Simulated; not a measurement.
# PbVO3, a composed functional: a self-consistent calculation at fixed positions

Program: an electronic-structure code (development build), plane waves with its own PAW datasets. The cell is a known structure type with other elements put in, at an estimated volume. It was generated, and needn't be a real material.

## Input

Lengths are in Å, energies in eV and positions fractional. Keys for the starting density, mixing and convergence are left out.

```yaml
crystal:
  lattice:
    - [3.95400684, 0.0, 0.0]
    - [0.0, 3.95400684, 0.0]
    - [0.0, 0.0, 3.95400684]
  atoms:
    - { symbol: Pb, position: [0.0, 0.0, 0.0], spin: 0.0 }
    - { symbol: V, position: [0.5, 0.5, 0.5], spin: 2.0 }
    - { symbol: O, position: [0.0, 0.5, 0.5], spin: 0.0 }
    - { symbol: O, position: [0.5, 0.0, 0.5], spin: 0.0 }
    - { symbol: O, position: [0.5, 0.5, 0.0], spin: 0.0 }
kpoints:
  mp_grid: { grid: [5, 5, 5], shift: [0, 0, 0] }
magnetization:
  spin_polarized: true
scf:
  occupations: { method: fermi_dirac }
hamiltonian:
  pseudopotentials: { kind: paw }
  xc: { preset: r2scan0, exx: 0.138 }
basis:
  ecutwfc: 500
```

## Result

- Free energy: -16542.6499 eV per cell, -3308.5300 eV per atom (its zero depends on the PAW datasets)
- Energy extrapolated to zero smearing: -16542.6479 eV per cell
- Valence electrons: 45
- k-points at the start of the run: 10
- Spin: collinear
- Total spin moment of the cell: about 1.0 μB

Electrons near each atom are the smooth valence density's integral over a sphere (radii in Å: Pb 1.40, V 1.40, O 0.95). The spheres may overlap, only waves up to 11 Å⁻¹ are summed, and the values aren't ionic charges. The spin moments are the program's own, from other spheres that don't overlap.

| Atom | Electrons | Spin moment, μB |
|---|---|---|
| Pb 1 | 11.74 | 0.00 |
| V 2 | 12.84 | 0.87 |
| O 3 | 5.71 | -0.02 |
| O 4 | 5.71 | -0.02 |
| O 5 | 5.71 | -0.02 |

Long-wave Fourier components of the smooth valence density, as the integral over the cell of the density times exp(-iG·r), in electrons:

| h k l | d, Å | Re | Im |
|---|---|---|---|
| 0 0 1 | 3.954 | -5.36 | 0.00 |
| 0 1 0 | 3.954 | -5.36 | 0.00 |
| 1 0 0 | 3.954 | -5.36 | 0.00 |
| 0 1 1 | 2.796 | 10.3 | 0.00 |
| 0 1 -1 | 2.796 | 10.2 | 0.00 |
| 1 0 1 | 2.796 | 10.2 | 0.00 |
| 1 0 -1 | 2.796 | 10.3 | 0.00 |
| 1 1 0 | 2.796 | 10.3 | 0.00 |
| 1 -1 0 | 2.796 | 10.2 | 0.00 |
| 1 1 1 | 2.283 | 9.62 | 0.00 |
| 1 1 -1 | 2.283 | 9.62 | 0.00 |
| 1 -1 1 | 2.283 | 9.71 | 0.00 |
| 1 -1 -1 | 2.283 | 9.62 | 0.00 |
| 0 0 2 | 1.977 | 18.7 | 0.00 |

This state isn't known to be the ground state. A hybrid can settle in a wrong state on a partly filled d or f shell, so these values are doubtful.
